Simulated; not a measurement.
# Sc3P3Na3, a composed functional: a self-consistent calculation at fixed positions

Program: an electronic-structure code (development build), plane waves with its own PAW datasets. The cell is a known structure type with other elements put in, at an estimated volume. It was generated, and needn't be a real material.

## Input

Lengths are in Å, energies in eV and positions fractional. Keys for the starting density, mixing and convergence are left out.

```yaml
crystal:
  lattice:
    - [3.593087, 6.223408, 0.0]
    - [-3.593087, 6.223408, 0.0]
    - [0.0, 0.0, 4.232059]
  atoms:
    - { symbol: Sc, position: [0.58525, 0.41475, 0.5] }
    - { symbol: Sc, position: [0.41475, 0.0, 0.5] }
    - { symbol: Sc, position: [0.0, 0.58525, 0.5] }
    - { symbol: P, position: [0.33333, 0.33334, 0.0] }
    - { symbol: P, position: [0.66667, 0.66666, 0.0] }
    - { symbol: Na, position: [0.238, 0.762, 0.0] }
    - { symbol: Na, position: [0.762, 0.0, 0.0] }
    - { symbol: Na, position: [0.0, 0.238, 0.0] }
    - { symbol: P, position: [0.0, 0.0, 0.5] }
kpoints:
  mp_grid: { grid: [2, 2, 3], shift: [0, 0, 0] }
magnetization:
  spin_polarized: false
scf:
  occupations: { method: fermi_dirac }
hamiltonian:
  pseudopotentials: { kind: paw }
  xc: { preset: r2scan0, exx: 0.104 }
basis:
  ecutwfc: 500
```

## Result

The hybrid ran on the mesh above. Its free energy and density were then corrected to a 3×3×4 mesh, by adding the change that an r2SCAN run showed between the two meshes.

- Free energy: -13168.7725 eV per cell, -1463.1969 eV per atom (its zero depends on the PAW datasets)
- Valence electrons: 75
- k-points at the start of the run: 4
- Spin: not polarised

Electrons near each atom are the smooth valence density's integral over a sphere (radii in Å: Sc 1.40, P 1.39, Na 1.40). The spheres may overlap, only waves up to 11 Å⁻¹ are summed, and the values aren't ionic charges.

| Atom | Electrons |
|---|---|
| Sc 1 | 9.25 |
| Sc 2 | 9.25 |
| Sc 3 | 9.25 |
| P 4 | 4.41 |
| P 5 | 4.41 |
| Na 6 | 8.51 |
| Na 7 | 8.51 |
| Na 8 | 8.51 |
| P 9 | 4.49 |

Long-wave Fourier components of the smooth valence density, as its integral over the cell times exp(-iG·r), in electrons:

| h k l | d, Å | Re | Im |
|---|---|---|---|
| 0 1 0 | 6.223 | 2.75 | 0.00 |
| 1 0 0 | 6.223 | 2.75 | 0.00 |
| 1 1 0 | 6.223 | 2.75 | 0.00 |
| 0 0 1 | 4.232 | 1.82 | 0.00 |
| 1 2 0 | 3.593 | -7.07 | -0.32 |
| 2 1 0 | 3.593 | -7.07 | 0.32 |
| 1 -1 0 | 3.593 | -7.07 | -0.32 |
| 0 1 1 | 3.500 | 8.25 | 0.00 |
| 0 1 -1 | 3.500 | 8.25 | 0.00 |
| 1 0 1 | 3.500 | 8.25 | 0.00 |
| 1 0 -1 | 3.500 | 8.25 | 0.00 |
| 1 1 1 | 3.500 | 8.25 | 0.00 |
| 1 1 -1 | 3.500 | 8.25 | 0.00 |
| 0 2 0 | 3.112 | 5.99 | 0.00 |

This state isn't known to be the ground state.
